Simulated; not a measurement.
# Cs4O4Au4, r2SCAN: a self-consistent calculation at fixed positions

Program: an electronic-structure code (development build), plane waves with its own PAW datasets. The cell is a slab in vacuum. It was generated, and needn't be a real material.

## Input

Lengths are in Å, energies in eV and positions fractional. Keys for the starting density, mixing and convergence are left out.

```yaml
crystal:
  lattice:
    - [7.891457, 0.0, 0.0]
    - [-3.696563, -11.25961, 0.0]
    - [0.0, 0.0, 20.46755083]
  atoms:
    - { symbol: Cs, position: [0.146393, 0.266986, 0.45213079] }
    - { symbol: Cs, position: [0.738725, 0.391772, 0.5067921] }
    - { symbol: Cs, position: [0.743462, 0.046202, 0.5200779] }
    - { symbol: Cs, position: [0.146245, 0.923158, 0.46268461] }
    - { symbol: O, position: [0.09658, 0.468801, 0.54387063] }
    - { symbol: O, position: [0.805311, 0.201484, 0.41529151] }
    - { symbol: O, position: [0.802951, 0.848447, 0.42853201] }
    - { symbol: O, position: [0.082562, 0.12182, 0.55414204] }
    - { symbol: Au, position: [0.388287, 0.535654, 0.56524045] }
    - { symbol: Au, position: [0.714698, 0.710974, 0.51057541] }
    - { symbol: Au, position: [0.370483, 0.17009, 0.5847085] }
    - { symbol: Au, position: [0.163956, 0.600766, 0.4554196] }
kpoints:
  mp_grid: { grid: [3, 2, 1], shift: [0.0, 0.0, 0.0] }
magnetization:
  spin_polarized: false
scf:
  occupations: { method: gaussian, width: 0.0308 }
  lower_state_search: "off"
hamiltonian:
  pseudopotentials: { kind: paw }
  xc: r2scan
efield:
  axis: 3
  dipole_correction: true
basis:
  ecutwfc: 500
```

## Result

- Free energy: -77658.2090 eV per cell, -6471.5174 eV per atom (its zero depends on the PAW datasets)
- Energy extrapolated to zero smearing: -77658.1966 eV per cell
- Valence electrons: 136
- k-points at the start of the run: 4
- Spin: not polarised

Electrons near each atom are the smooth valence density's integral over a sphere (radii in Å: Cs 1.40, O 0.95, Au 1.40). The spheres may overlap, only waves up to 11 Å⁻¹ are summed, and the values aren't ionic charges.

| Atom | Electrons |
|---|---|
| Cs 1 | 6.72 |
| Cs 2 | 6.67 |
| Cs 3 | 6.69 |
| Cs 4 | 6.69 |
| O 5 | 5.40 |
| O 6 | 5.38 |
| O 7 | 5.38 |
| O 8 | 5.44 |
| Au 9 | 17.63 |
| Au 10 | 17.61 |
| Au 11 | 17.63 |
| Au 12 | 17.58 |

Long-wave Fourier components of the smooth valence density, as its integral over the cell times exp(-iG·r), in electrons:

| h k l | d, Å | Re | Im |
|---|---|---|---|
| 0 0 1 | 20.468 | -126 | 7.90 |
| 0 1 0 | 11.260 | -16.7 | -1.30 |
| 0 0 2 | 10.234 | 100 | -13.4 |
| 0 1 1 | 9.865 | 24.7 | -3.33 |
| 0 1 -1 | 9.865 | 8.46 | 1.10 |
| 0 1 2 | 7.573 | -30.1 | 11.4 |
| 0 1 -2 | 7.573 | -2.05 | 3.27 |
| 1 0 0 | 7.498 | 1.83 | -13.7 |
| 1 -1 0 | 7.395 | 20.0 | 13.7 |
| 1 0 1 | 7.040 | 6.09 | -3.85 |
| 1 0 -1 | 7.040 | -11.8 | 26.2 |
| 1 -1 1 | 6.955 | -13.5 | -2.46 |
| 1 -1 -1 | 6.955 | -23.4 | -24.3 |
| 0 0 3 | 6.822 | -64.9 | 15.1 |

This state isn't known to be the ground state.
